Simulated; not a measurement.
# O4Bi2ClLi, PBE: a self-consistent calculation at fixed positions

Program: an electronic-structure code (development build), plane waves with its own PAW datasets. The cell is a crystal's, with a point defect. It was generated, and needn't be a real material.

## Input

Lengths are in Å, energies in eV and positions fractional. Keys for the starting density, mixing and convergence are left out.

```yaml
crystal:
  lattice:
    - [3.691109, 0.044784, 0.015415]
    - [0.044784, 3.754145, -0.032432]
    - [0.035482, -0.074653, 8.563532]
  atoms:
    - { symbol: O, position: [0.448886, 0.522791, 0.750894] }
    - { symbol: Bi, position: [0.488918, 0.4575, 0.305912] }
    - { symbol: Bi, position: [0.54398, 0.970796, 0.85526] }
    - { symbol: O, position: [0.972365, 0.490827, 0.834517] }
    - { symbol: O, position: [0.531116, 0.009665, 0.168701] }
    - { symbol: O, position: [0.029924, 0.521767, 0.154999] }
    - { symbol: Cl, position: [0.929338, 0.088947, 0.494762] }
    - { symbol: Li, position: [0.016103, 0.98343, 0.006627] }
kpoints:
  mp_grid: { grid: [5, 5, 2], shift: [0.0, 0.0, 0.5] }
magnetization:
  spin_polarized: false
scf:
  occupations: { method: fermi_dirac }
  lower_state_search: "off"
hamiltonian:
  pseudopotentials: { kind: paw }
  xc: pbe
basis:
  ecutwfc: 420
```

## Result

- Free energy: -28339.3746 eV per cell, -3542.4218 eV per atom (its zero depends on the PAW datasets)
- Energy extrapolated to zero smearing: -28339.3108 eV per cell
- Valence electrons: 64
- k-points at the start of the run: 25
- Spin: not polarised

Electrons near each atom are the smooth valence density's integral over a sphere (radii in Å: O 0.95, Bi 1.40, Cl 1.28, Li 1.40). The spheres may overlap, only waves up to 11 Å⁻¹ are summed, and the values aren't ionic charges.

| Atom | Electrons |
|---|---|
| O 1 | 5.60 |
| Bi 2 | 12.85 |
| Bi 3 | 13.00 |
| O 4 | 5.44 |
| O 5 | 5.61 |
| O 6 | 5.56 |
| Cl 7 | 6.22 |
| Li 8 | 3.51 |

Long-wave Fourier components of the smooth valence density, as its integral over the cell times exp(-iG·r), in electrons:

| h k l | d, Å | Re | Im |
|---|---|---|---|
| 0 0 1 | 8.562 | 8.98 | -1.56 |
| 0 0 2 | 4.281 | -15.5 | 12.1 |
| 0 1 0 | 3.753 | -3.76 | -2.18 |
| 1 0 0 | 3.690 | -12.0 | 2.99 |
| 0 1 -1 | 3.460 | 7.78 | -1.40 |
| 0 1 1 | 3.415 | 0.49 | 9.82 |
| 1 0 1 | 3.400 | -2.76 | 1.16 |
| 1 0 -1 | 3.378 | 0.41 | -1.00 |
| 0 0 3 | 2.854 | -14.7 | 1.24 |
| 0 1 -2 | 2.847 | 13.2 | -0.04 |
| 1 0 2 | 2.807 | 12.1 | -6.41 |
| 0 1 2 | 2.798 | 14.2 | -1.92 |
| 1 0 -2 | 2.783 | 16.7 | 10.1 |
| 1 1 0 | 2.664 | -3.48 | 4.73 |

This state isn't known to be the ground state.
